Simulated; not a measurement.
# TeIBiOs2Ga4, a composed functional: a self-consistent calculation at fixed positions

Program: an electronic-structure code (development build), plane waves with its own PAW datasets. The cell is a stack of two films. It was generated, and needn't be a real material.

## Input

Lengths are in Å, energies in eV and positions fractional. Keys for the starting density, mixing and convergence are left out.

```yaml
crystal:
  lattice:
    - [4.585786, -0.000534, -0.011719]
    - [-1.625204, 4.119559, 0.009483]
    - [-0.02746, 0.013891, 10.744103]
  atoms:
    - { symbol: Te, position: [0.695857, 0.996201, 0.110393] }
    - { symbol: I, position: [0.341305, 0.337815, 0.258524] }
    - { symbol: Bi, position: [0.00184, 0.659869, 0.413541] }
    - { symbol: Os, position: [0.498142, 0.009985, 0.762892] }
    - { symbol: Os, position: [0.898967, 0.596957, 0.863341] }
    - { symbol: Ga, position: [0.622661, 0.552463, 0.631065] }
    - { symbol: Ga, position: [0.387193, 0.486045, 0.901119] }
    - { symbol: Ga, position: [0.143183, 0.697753, 0.596898] }
    - { symbol: Ga, position: [0.018895, 0.15398, 0.743037] }
kpoints:
  mp_grid: { grid: [4, 5, 2], shift: [0.0, 0.0, 0.5] }
magnetization:
  spin_polarized: false
scf:
  occupations: { method: fermi_dirac }
  lower_state_search: "off"
hamiltonian:
  pseudopotentials: { kind: paw }
  xc: { exchange: { pbe: 0.6, b88: 0.4 }, correlation: pbe }
basis:
  ecutwfc: 420
```

## Result

- Free energy: -64863.7262 eV per cell, -7207.0807 eV per atom (its zero depends on the PAW datasets)
- Energy extrapolated to zero smearing: -64863.6220 eV per cell
- Valence electrons: 132
- k-points at the start of the run: 20
- Spin: not polarised

Electrons near each atom are the smooth valence density's integral over a sphere (radii in Å: Te 1.40, I 1.40, Bi 1.40, Os 1.40, Ga 1.40). The spheres may overlap, only waves up to 11 Å⁻¹ are summed, and the values aren't ionic charges.

| Atom | Electrons |
|---|---|
| Te 1 | 13.93 |
| I 2 | 15.06 |
| Bi 3 | 13.24 |
| Os 4 | 15.08 |
| Os 5 | 14.90 |
| Ga 6 | 12.31 |
| Ga 7 | 12.53 |
| Ga 8 | 13.09 |
| Ga 9 | 12.72 |

Long-wave Fourier components of the smooth valence density, as its integral over the cell times exp(-iG·r), in electrons:

| h k l | d, Å | Re | Im |
|---|---|---|---|
| 0 0 1 | 10.744 | 0.81 | 29.8 |
| 0 0 2 | 5.372 | -25.7 | 2.11 |
| 1 0 0 | 4.266 | -1.20 | -1.72 |
| 0 1 0 | 4.119 | -16.1 | 8.06 |
| 1 0 -1 | 3.970 | -9.16 | 6.43 |
| 1 0 1 | 3.959 | -17.2 | 13.0 |
| 0 1 1 | 3.850 | 0.18 | -15.8 |
| 0 1 -1 | 3.843 | 18.0 | -9.78 |
| 1 -1 0 | 3.724 | 3.07 | -3.36 |
| 0 0 3 | 3.581 | -5.72 | 3.39 |
| 1 -1 -1 | 3.525 | 1.12 | 25.1 |
| 1 -1 1 | 3.513 | 10.6 | 10.4 |
| 1 0 -2 | 3.347 | -1.13 | -4.34 |
| 1 0 2 | 3.334 | 19.0 | 16.5 |

This state isn't known to be the ground state.
